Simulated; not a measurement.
# F12Ca2Pb2, a composed functional: a self-consistent calculation at fixed positions

Program: an electronic-structure code (development build), plane waves with its own PAW datasets. The cell is a slab in vacuum. It was generated, and needn't be a real material.

## Input

Lengths are in Å, energies in eV and positions fractional. Keys for the starting density, mixing and convergence are left out.

```yaml
crystal:
  lattice:
    - [6.099625, 0.0, 0.0]
    - [3.050729, 5.324493, 0.0]
    - [0.0, 0.0, 25.90681345]
  atoms:
    - { symbol: F, position: [0.568226, 0.042582, 0.47041059] }
    - { symbol: F, position: [0.888842, 0.380729, 0.66434011] }
    - { symbol: F, position: [0.37672, 0.3795, 0.36931183] }
    - { symbol: F, position: [0.705885, 0.749627, 0.56481807] }
    - { symbol: F, position: [0.882953, 0.380422, 0.37355528] }
    - { symbol: F, position: [0.21711, 0.701417, 0.56406733] }
    - { symbol: F, position: [0.069049, 0.029496, 0.4712486] }
    - { symbol: F, position: [0.3632, 0.379985, 0.67190098] }
    - { symbol: F, position: [0.05782, 0.512101, 0.47445093] }
    - { symbol: F, position: [0.342159, 0.902554, 0.66000339] }
    - { symbol: F, position: [0.372942, 0.866859, 0.37329425] }
    - { symbol: F, position: [0.696235, 0.21429, 0.56804899] }
    - { symbol: Ca, position: [0.548707, 0.531725, 0.32809902] }
    - { symbol: Ca, position: [0.922471, 0.848881, 0.50998651] }
    - { symbol: Pb, position: [0.19743, 0.21889, 0.42563135] }
    - { symbol: Pb, position: [0.575357, 0.513722, 0.62065389] }
kpoints:
  mp_grid: { grid: [4, 4, 1], shift: [0.0, 0.5, 0.0] }
magnetization:
  spin_polarized: false
scf:
  occupations: { method: fermi_dirac, width: 0.0379 }
  lower_state_search: "off"
hamiltonian:
  pseudopotentials: { kind: paw }
  xc: { exchange: { b88: 0.32, rpw86: 0.68 }, correlation: pbe }
efield:
  axis: 3
  dipole_correction: true
  amplitude: -0.26
basis:
  ecutwfc: 420
```

## Result

- Free energy: -37381.6498 eV per cell, -2336.3531 eV per atom (its zero depends on the PAW datasets)
- Energy extrapolated to zero smearing: -37381.6012 eV per cell
- Valence electrons: 132
- k-points at the start of the run: 8
- Spin: not polarised

Electrons near each atom are the smooth valence density's integral over a sphere (radii in Å: F 0.96, Ca 1.40, Pb 1.40). The spheres may overlap, only waves up to 11 Å⁻¹ are summed, and the values aren't ionic charges.

| Atom | Electrons |
|---|---|
| F 1 | 6.65 |
| F 2 | 6.59 |
| F 3 | 6.70 |
| F 4 | 6.60 |
| F 5 | 6.71 |
| F 6 | 6.64 |
| F 7 | 6.74 |
| F 8 | 6.48 |
| F 9 | 6.75 |
| F 10 | 6.45 |
| F 11 | 6.68 |
| F 12 | 6.65 |
| Ca 13 | 8.71 |
| Ca 14 | 8.96 |
| Pb 15 | 12.03 |
| Pb 16 | 11.80 |

Long-wave Fourier components of the smooth valence density, as its integral over the cell times exp(-iG·r), in electrons:

| h k l | d, Å | Re | Im |
|---|---|---|---|
| 0 0 1 | 25.907 | -102 | 3.22 |
| 0 0 2 | 12.953 | 35.8 | -1.32 |
| 0 0 3 | 8.636 | 17.3 | -4.72 |
| 0 0 4 | 6.477 | -27.1 | 8.38 |
| 0 1 0 | 5.324 | -15.1 | -7.07 |
| 1 1 0 | 5.293 | 6.01 | -12.0 |
| 1 0 0 | 5.293 | -10.3 | -6.82 |
| 0 1 1 | 5.215 | -1.18 | 0.49 |
| 0 1 -1 | 5.215 | 10.3 | 6.02 |
| 1 1 1 | 5.186 | -4.10 | 10.4 |
| 1 1 -1 | 5.186 | 1.96 | -2.87 |
| 1 0 1 | 5.185 | -6.06 | 1.71 |
| 1 0 -1 | 5.185 | 8.45 | 6.43 |
| 0 0 5 | 5.181 | 4.08 | -4.98 |

This state isn't known to be the ground state.
